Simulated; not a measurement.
# K4RhP2, a composed functional: a self-consistent calculation at fixed positions

Program: an electronic-structure code (development build), plane waves with its own PAW datasets. The cell is a known structure type with other elements put in, then strained and with its atoms displaced. It was generated, and needn't be a real material.

## Input

Lengths are in Å, energies in eV and positions fractional. Keys for the starting density, mixing and convergence are left out.

```yaml
crystal:
  lattice:
    - [2.802323, 4.822044, 0.00381]
    - [-2.765677, 4.800887, 0.011988]
    - [-0.025182, -3.193177, 8.893011]
  atoms:
    - { symbol: K, position: [0.405606, 0.404672, 0.161699] }
    - { symbol: K, position: [0.595192, 0.628715, 0.830396] }
    - { symbol: Rh, position: [0.965802, 0.016393, 0.009991] }
    - { symbol: P, position: [0.071325, 0.057201, 0.260572] }
    - { symbol: P, position: [0.919674, 0.905815, 0.730281] }
    - { symbol: K, position: [0.231615, 0.224887, 0.628723] }
    - { symbol: K, position: [0.769048, 0.832614, 0.353588] }
kpoints:
  mp_grid: { grid: [2, 2, 1], shift: [0, 0, 0] }
magnetization:
  spin_polarized: false
scf:
  occupations: { method: fermi_dirac }
hamiltonian:
  pseudopotentials: { kind: paw }
  xc: { preset: r2scan0, exx: 0.367 }
basis:
  ecutwfc: 500
```

## Result

The hybrid ran on the mesh above. Its free energy and density were then corrected to a 4×4×2 mesh, by adding the change that an r2SCAN run showed between the two meshes.

- Free energy: -14101.3069 eV per cell, -2014.4724 eV per atom (its zero depends on the PAW datasets)
- Valence electrons: 63
- k-points at the start of the run: 4
- Spin: not polarised

Electrons near each atom are the smooth valence density's integral over a sphere (radii in Å: K 1.40, Rh 1.40, P 1.39). The spheres may overlap, only waves up to 11 Å⁻¹ are summed, and the values aren't ionic charges.

| Atom | Electrons |
|---|---|
| K 1 | 7.85 |
| K 2 | 7.84 |
| Rh 3 | 16.12 |
| P 4 | 4.50 |
| P 5 | 4.29 |
| K 6 | 7.84 |
| K 7 | 7.85 |

Long-wave Fourier components of the smooth valence density, as its integral over the cell times exp(-iG·r), in electrons:

| h k l | d, Å | Re | Im |
|---|---|---|---|
| 0 0 1 | 8.898 | 13.0 | -1.35 |
| 1 0 0 | 4.757 | 10.4 | 3.21 |
| 1 1 -1 | 4.732 | 13.0 | 3.52 |
| 0 1 0 | 4.731 | 14.5 | -0.39 |
| 1 0 -1 | 4.548 | 5.59 | 4.41 |
| 1 1 0 | 4.531 | 9.35 | 3.89 |
| 0 1 -1 | 4.514 | 6.48 | 2.23 |
| 0 0 2 | 4.449 | -1.39 | -2.72 |
| 1 0 1 | 3.914 | 6.75 | 1.98 |
| 0 1 1 | 3.906 | 4.03 | -2.50 |
| 1 1 -2 | 3.897 | 3.24 | 2.45 |
| 1 0 -2 | 3.586 | 28.2 | 2.45 |
| 1 1 1 | 3.580 | 29.6 | -2.42 |
| 0 1 -2 | 3.563 | 27.8 | -4.55 |

This state isn't known to be the ground state.
